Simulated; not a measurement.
# Rh5B4Cl2, a composed functional: a self-consistent calculation at fixed positions

Program: an electronic-structure code (development build), plane waves with its own PAW datasets. The cell is a known structure type with other elements put in, at an estimated volume. It was generated, and needn't be a real material.

## Input

Lengths are in Å, energies in eV and positions fractional. Keys for the starting density, mixing and convergence are left out.

```yaml
crystal:
  lattice:
    - [-5.443057, 0.0, 0.0]
    - [2.721529, 0.0, 5.597516]
    - [2.721529, 4.91701, 0.0]
  atoms:
    - { symbol: Rh, position: [0.25, 0.5, 0.5] }
    - { symbol: Rh, position: [0.75, 0.5, 0.5] }
    - { symbol: B, position: [0.4678, 0.259, 0.6766] }
    - { symbol: B, position: [0.7912, 0.259, 0.3234] }
    - { symbol: B, position: [0.5322, 0.741, 0.3234] }
    - { symbol: B, position: [0.2088, 0.741, 0.6766] }
    - { symbol: Cl, position: [0.14275, 0.2855, 0.0] }
    - { symbol: Cl, position: [0.85725, 0.7145, 0.0] }
    - { symbol: Rh, position: [0.0, 0.0, 0.5] }
    - { symbol: Rh, position: [0.5, 0.0, 0.5] }
    - { symbol: Rh, position: [0.5, 0.0, 0.0] }
kpoints:
  mp_grid: { grid: [4, 3, 4], shift: [0.0, 0.5, 0.0] }
magnetization:
  spin_polarized: false
scf:
  occupations: { method: fermi_dirac, width: 0.0179 }
  lower_state_search: "off"
hamiltonian:
  pseudopotentials: { kind: paw }
  xc:
    exchange: { pbe: { weight: 1.0, kappa: 1.226, mu: 0.2297 } }
    correlation: lda
total_charge: 1
basis:
  ecutwfc: 420
```

## Result

- Free energy: -35190.5205 eV per cell, -3199.1382 eV per atom (its zero depends on the PAW datasets)
- Energy extrapolated to zero smearing: -35190.5159 eV per cell
- Valence electrons: 110
- k-points at the start of the run: 17
- Spin: not polarised

Electrons near each atom are the smooth valence density's integral over a sphere (radii in Å: Rh 1.40, B 1.15, Cl 1.28). The spheres may overlap, only waves up to 11 Å⁻¹ are summed, and the values aren't ionic charges.

| Atom | Electrons |
|---|---|
| Rh 1 | 16.54 |
| Rh 2 | 16.54 |
| B 3 | 2.96 |
| B 4 | 2.96 |
| B 5 | 2.96 |
| B 6 | 2.96 |
| Cl 7 | 6.06 |
| Cl 8 | 6.06 |
| Rh 9 | 16.47 |
| Rh 10 | 16.47 |
| Rh 11 | 16.41 |

Long-wave Fourier components of the smooth valence density, as its integral over the cell times exp(-iG·r), in electrons:

| h k l | d, Å | Re | Im |
|---|---|---|---|
| 0 1 0 | 5.598 | 11.6 | 0.00 |
| 0 0 1 | 4.917 | -35.3 | 0.00 |
| 1 0 0 | 4.382 | -10.0 | 0.00 |
| 1 -1 0 | 4.382 | -10.0 | 0.00 |
| 1 -1 -1 | 4.382 | -10.0 | 0.00 |
| 1 0 -1 | 4.382 | -10.0 | 0.00 |
| 0 1 1 | 3.694 | 10.5 | 0.00 |
| 0 1 -1 | 3.694 | 10.5 | 0.00 |
| 1 1 0 | 2.937 | -14.6 | 0.00 |
| 1 1 -1 | 2.937 | -14.6 | 0.00 |
| 1 -2 0 | 2.937 | -14.6 | 0.00 |
| 1 -2 -1 | 2.937 | -14.6 | 0.00 |
| 0 2 0 | 2.799 | 40.0 | 0.00 |
| 1 0 1 | 2.724 | -2.85 | 0.00 |

This state isn't known to be the ground state.
